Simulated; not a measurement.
# Na2N4H8Si, a composed functional: a self-consistent calculation at fixed positions

Program: an electronic-structure code (development build), plane waves with its own PAW datasets. The cell is a crystal's, with a point defect. It was generated, and needn't be a real material.

## Input

Lengths are in Å, energies in eV and positions fractional. Keys for the starting density, mixing and convergence are left out.

```yaml
crystal:
  lattice:
    - [0.009669, 5.285298, -0.035471]
    - [5.473617, 0.009669, 0.070653]
    - [2.670848, 2.683026, -5.464307]
  atoms:
    - { symbol: Na, position: [0.003076, 0.995167, 0.001124] }
    - { symbol: Na, position: [0.752649, 0.252595, 0.501931] }
    - { symbol: "N", position: [0.247799, 0.25215, 0.506057] }
    - { symbol: "N", position: [0.998341, 0.502576, 0.001705] }
    - { symbol: "N", position: [0.505929, 0.001695, 0.992842] }
    - { symbol: "N", position: [0.750213, 0.750637, 0.493335] }
    - { symbol: H, position: [0.304101, 0.463732, 0.387902] }
    - { symbol: H, position: [0.21075, 0.559065, 0.881313] }
    - { symbol: H, position: [0.305617, 0.151865, 0.382159] }
    - { symbol: H, position: [0.902141, 0.55816, 0.881582] }
    - { symbol: H, position: [0.444448, 0.098366, 0.114394] }
    - { symbol: H, position: [0.537796, 0.687283, 0.61533] }
    - { symbol: H, position: [0.446779, 0.784924, 0.110808] }
    - { symbol: H, position: [0.852399, 0.686888, 0.623868] }
    - { symbol: Si, position: [0.225205, 0.746758, 0.59303] }
kpoints:
  mp_grid: { grid: [4, 4, 4], shift: [0.5, 0.5, 0.5] }
magnetization:
  spin_polarized: false
scf:
  occupations: { method: fermi_dirac, width: 0.0363 }
  lower_state_search: "off"
hamiltonian:
  pseudopotentials: { kind: paw }
  xc:
    exchange: { pbe: { weight: 1.0, kappa: 1.263, mu: 0.2185 } }
    correlation: lyp
basis:
  ecutwfc: 420
```

## Result

- Free energy: -5283.7523 eV per cell, -352.2502 eV per atom (its zero depends on the PAW datasets)
- Energy extrapolated to zero smearing: -5283.7517 eV per cell
- Valence electrons: 50
- k-points at the start of the run: 32
- Spin: not polarised

Electrons near each atom are the smooth valence density's integral over a sphere (radii in Å: Na 1.40, N 1.02, H 0.66, Si 1.40). The spheres may overlap, only waves up to 11 Å⁻¹ are summed, and the values aren't ionic charges.

| Atom | Electrons |
|---|---|
| Na 1 | 8.25 |
| Na 2 | 8.23 |
| N 3 | 5.04 |
| N 4 | 5.08 |
| N 5 | 5.02 |
| N 6 | 4.99 |
| H 7 | 0.88 |
| H 8 | 0.99 |
| H 9 | 0.86 |
| H 10 | 0.93 |
| H 11 | 0.89 |
| H 12 | 1.01 |
| H 13 | 0.86 |
| H 14 | 0.82 |
| Si 15 | 3.00 |

Long-wave Fourier components of the smooth valence density, as its integral over the cell times exp(-iG·r), in electrons:

| h k l | d, Å | Re | Im |
|---|---|---|---|
| 0 0 1 | 5.480 | -2.08 | 1.65 |
| 0 1 0 | 4.947 | 6.30 | -3.87 |
| 0 1 1 | 4.846 | 6.00 | 4.94 |
| 1 0 1 | 4.785 | 7.17 | -4.46 |
| 1 0 0 | 4.736 | 6.81 | 4.24 |
| 1 1 1 | 3.809 | -1.58 | 1.06 |
| 1 -1 0 | 3.794 | -1.66 | -0.48 |
| 1 -1 1 | 3.160 | -1.93 | -1.24 |
| 1 1 0 | 3.140 | -1.87 | 0.29 |
| 1 1 2 | 3.115 | -2.12 | -1.42 |
| 1 -1 -1 | 3.080 | -1.94 | 0.55 |
| 0 1 -1 | 3.075 | 8.59 | 7.46 |
| 1 0 2 | 3.024 | 6.90 | 7.04 |
| 0 1 2 | 3.003 | 8.13 | -7.08 |

This state isn't known to be the ground state.
